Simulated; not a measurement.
# F6Mo2, RPBE with spin-orbit coupling: a self-consistent calculation at fixed positions

Program: an electronic-structure code (development build), plane waves with its own PAW datasets. The cell is strained, with displaced atoms. It was generated, and needn't be a real material.

## Input

Lengths are in Å, energies in eV and positions fractional. Keys for the starting density, mixing and convergence are left out.

```yaml
crystal:
  lattice:
    - [2.345249, -4.586452, -0.027582]
    - [2.327473, -1.714034, -4.299004]
    - [5.614449, 0.032394, 0.045466]
  atoms:
    - { symbol: F, position: [0.410796, 0.698686, 0.731785] }
    - { symbol: F, position: [0.077501, 0.370065, 0.774649] }
    - { symbol: F, position: [0.705273, 0.132706, 0.782609] }
    - { symbol: F, position: [0.623941, 0.234154, 0.255933] }
    - { symbol: F, position: [0.822772, 0.609949, 0.266634] }
    - { symbol: F, position: [0.180595, 0.968306, 0.244333] }
    - { symbol: Mo, position: [0.039985, 0.987815, 0.996069], spin: 2, spin_axis: [0.99995, 0.00577, 0.0081] }
    - { symbol: Mo, position: [0.483262, 0.456394, 0.50064], spin: -2, spin_axis: [0.99995, 0.00577, 0.0081] }
kpoints:
  mp_grid: { grid: [4, 4, 4], shift: [0.0, 0.0, 0.5] }
magnetization:
  noncollinear: true
  spin_orbit: true
scf:
  occupations: { method: methfessel_paxton, width: 0.1451 }
hamiltonian:
  pseudopotentials: { kind: paw_fr }
  xc: rpbe
basis:
  ecutwfc: 420
```

## Result

- Free energy: -14789.7547 eV per cell, -1848.7193 eV per atom (its zero depends on the PAW datasets)
- Energy extrapolated to zero smearing: -14789.7547 eV per cell
- Valence electrons: 70
- k-points at the start of the run: 64
- Spin: spinor wavefunctions
- Total spin moment of the cell: about (-0.1, 0.0, 0.0) μB

Electrons near each atom are the smooth valence density's integral over a sphere (radii in Å: F 0.96, Mo 1.40). The spheres may overlap, only waves up to 11 Å⁻¹ are summed, and the values aren't ionic charges. The spin moments are the program's own, under a smooth weight round each atom that overlaps its neighbours', so an atom can show some of a neighbour's spin and they needn't add up to the total.

| Atom | Electrons | Spin moment (x, y, z), μB |
|---|---|---|
| F 1 | 6.76 | -0.03, 0.05, -0.02 |
| F 2 | 6.81 | 0.03, -0.10, 0.03 |
| F 3 | 6.75 | -0.02, 0.05, -0.02 |
| F 4 | 6.84 | -0.07, 0.16, -0.06 |
| F 5 | 6.75 | -0.05, 0.12, -0.04 |
| F 6 | 6.82 | 0.09, -0.27, 0.09 |
| Mo 7 | 13.15 | 0.58, -1.70, 0.55 |
| Mo 8 | 13.11 | -0.64, 1.68, -0.58 |

Long-wave Fourier components of the smooth valence density, as the integral over the cell of the density times exp(-iG·r), in electrons:

| h k l | d, Å | Re | Im |
|---|---|---|---|
| 0 0 1 | 4.817 | 0.88 | 0.13 |
| 0 1 0 | 4.300 | 0.22 | -6.18 |
| 1 0 0 | 4.254 | -0.85 | 0.65 |
| 1 1 1 | 4.252 | -1.65 | -3.67 |
| 1 1 0 | 3.843 | 21.8 | -1.50 |
| 1 0 1 | 3.789 | 23.7 | -3.37 |
| 0 1 1 | 3.769 | 21.1 | -2.87 |
| 0 1 -1 | 2.840 | 13.4 | 3.71 |
| 1 0 -1 | 2.805 | 11.0 | 1.03 |
| 1 1 2 | 2.783 | 8.05 | 2.40 |
| 1 2 1 | 2.589 | -5.11 | -0.16 |
| 2 1 1 | 2.575 | -1.90 | -5.86 |
| 1 -1 0 | 2.574 | 4.13 | -4.25 |
| 1 1 -1 | 2.452 | 1.70 | -2.87 |

This state isn't known to be the ground state.
